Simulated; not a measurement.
# CoAu4Fe2Ge, PBE +U with spin-orbit coupling: a self-consistent calculation at fixed positions

Program: an electronic-structure code (development build), plane waves with its own PAW datasets. The cell is a known structure type with other elements put in, at an estimated volume. It was generated, and needn't be a real material.

## Input

Lengths are in Å, energies in eV and positions fractional. Keys for the starting density, mixing and convergence are left out.

```yaml
crystal:
  lattice:
    - [0.0, 5.052968, 0.0]
    - [5.052968, 0.0, 0.0]
    - [2.526484, 2.526484, -4.995479]
  atoms:
    - { symbol: Co, position: [0.0, 0.0, 0.0], spin: 3, spin_axis: [0.41136, 0.41136, -0.81336] }
    - { symbol: Au, position: [0.387, 0.387, 0.736] }
    - { symbol: Au, position: [0.613, 0.123, 0.264] }
    - { symbol: Au, position: [0.877, 0.877, 0.736] }
    - { symbol: Au, position: [0.123, 0.613, 0.264] }
    - { symbol: Fe, position: [0.75, 0.25, 0.5], spin: -4, spin_axis: [0.41136, 0.41136, -0.81336] }
    - { symbol: Fe, position: [0.25, 0.75, 0.5], spin: 4, spin_axis: [0.41136, 0.41136, -0.81336] }
    - { symbol: Ge, position: [0.5, 0.5, 0.0] }
kpoints:
  mp_grid: { grid: [4, 4, 4], shift: [0.0, 0.0, 0.0] }
magnetization:
  noncollinear: true
  spin_orbit: true
scf:
  occupations: { method: fermi_dirac, width: 0.0112 }
hamiltonian:
  pseudopotentials: { kind: paw_fr }
  xc: pbe
  hubbard:
    projectors: all-electron-ortho-atomic
    sites:
      - { species: Co, l: d, u_eff: 5.34 }
      - { species: Fe, l: d, u_eff: 1.91 }
basis:
  ecutwfc: 420
```

## Result

- Free energy: -71109.4083 eV per cell, -8888.6760 eV per atom (its zero depends on the PAW datasets)
- Energy extrapolated to zero smearing: -71109.4073 eV per cell
- Valence electrons: 139
- k-points at the start of the run: 64
- Spin: spinor wavefunctions
- Total spin moment of the cell: about (-2.0, 1.1, 0.0) μB

Electrons near each atom are the smooth valence density's integral over a sphere (radii in Å: Co 1.39, Au 1.40, Fe 1.40, Ge 1.40). The spheres may overlap, only waves up to 11 Å⁻¹ are summed, and the values aren't ionic charges. The spin moments are the program's own, under a smooth weight round each atom that overlaps its neighbours', so an atom can show some of a neighbour's spin and they needn't add up to the total.

| Atom | Electrons | Spin moment (x, y, z), μB |
|---|---|---|
| Co 1 | 17.44 | -1.19, 1.36, 0.00 |
| Au 2 | 18.63 | -0.05, 0.02, 0.00 |
| Au 3 | 18.63 | -0.06, 0.01, 0.00 |
| Au 4 | 18.63 | -0.05, 0.02, 0.00 |
| Au 5 | 18.63 | -0.06, 0.01, 0.00 |
| Fe 6 | 17.27 | 1.45, -1.95, 0.00 |
| Fe 7 | 17.26 | -1.97, 1.58, 0.01 |
| Ge 8 | 14.44 | -0.01, 0.00, 0.00 |

Eigenvalues of the Hubbard occupation matrices (spin and orbital together):

- Co 1 3d: 0.06 0.09 0.93 0.93 0.94 0.96 0.97 0.98 0.98 0.99
- Fe 6 3d: 0.19 0.22 0.41 0.65 0.67 0.93 0.94 0.95 0.97 0.98
- Fe 7 3d: 0.19 0.24 0.43 0.54 0.67 0.94 0.94 0.95 0.97 0.98

Long-wave Fourier components of the smooth valence density, as its integral over the cell times exp(-iG·r), in electrons:

| h k l | d, Å | Re | Im |
|---|---|---|---|
| 0 0 1 | 4.995 | -6.43 | 0.00 |
| 0 1 0 | 4.509 | 1.82 | 0.00 |
| 0 1 1 | 4.509 | 1.82 | 0.00 |
| 1 0 0 | 4.509 | 1.83 | 0.00 |
| 1 0 1 | 4.509 | 1.83 | 0.00 |
| 1 1 1 | 3.573 | -0.70 | 0.00 |
| 1 -1 0 | 3.573 | -0.68 | 0.00 |
| 1 1 0 | 2.906 | 44.3 | 45.0 |
| 1 1 2 | 2.906 | 44.3 | -45.0 |
| 1 -1 1 | 2.906 | 44.3 | 45.0 |
| 1 -1 -1 | 2.906 | 44.3 | -45.0 |
| 0 1 2 | 2.781 | 4.01 | -0.02 |
| 0 1 -1 | 2.781 | 4.01 | 0.02 |
| 1 0 2 | 2.781 | 4.01 | 0.01 |

This state isn't known to be the ground state.
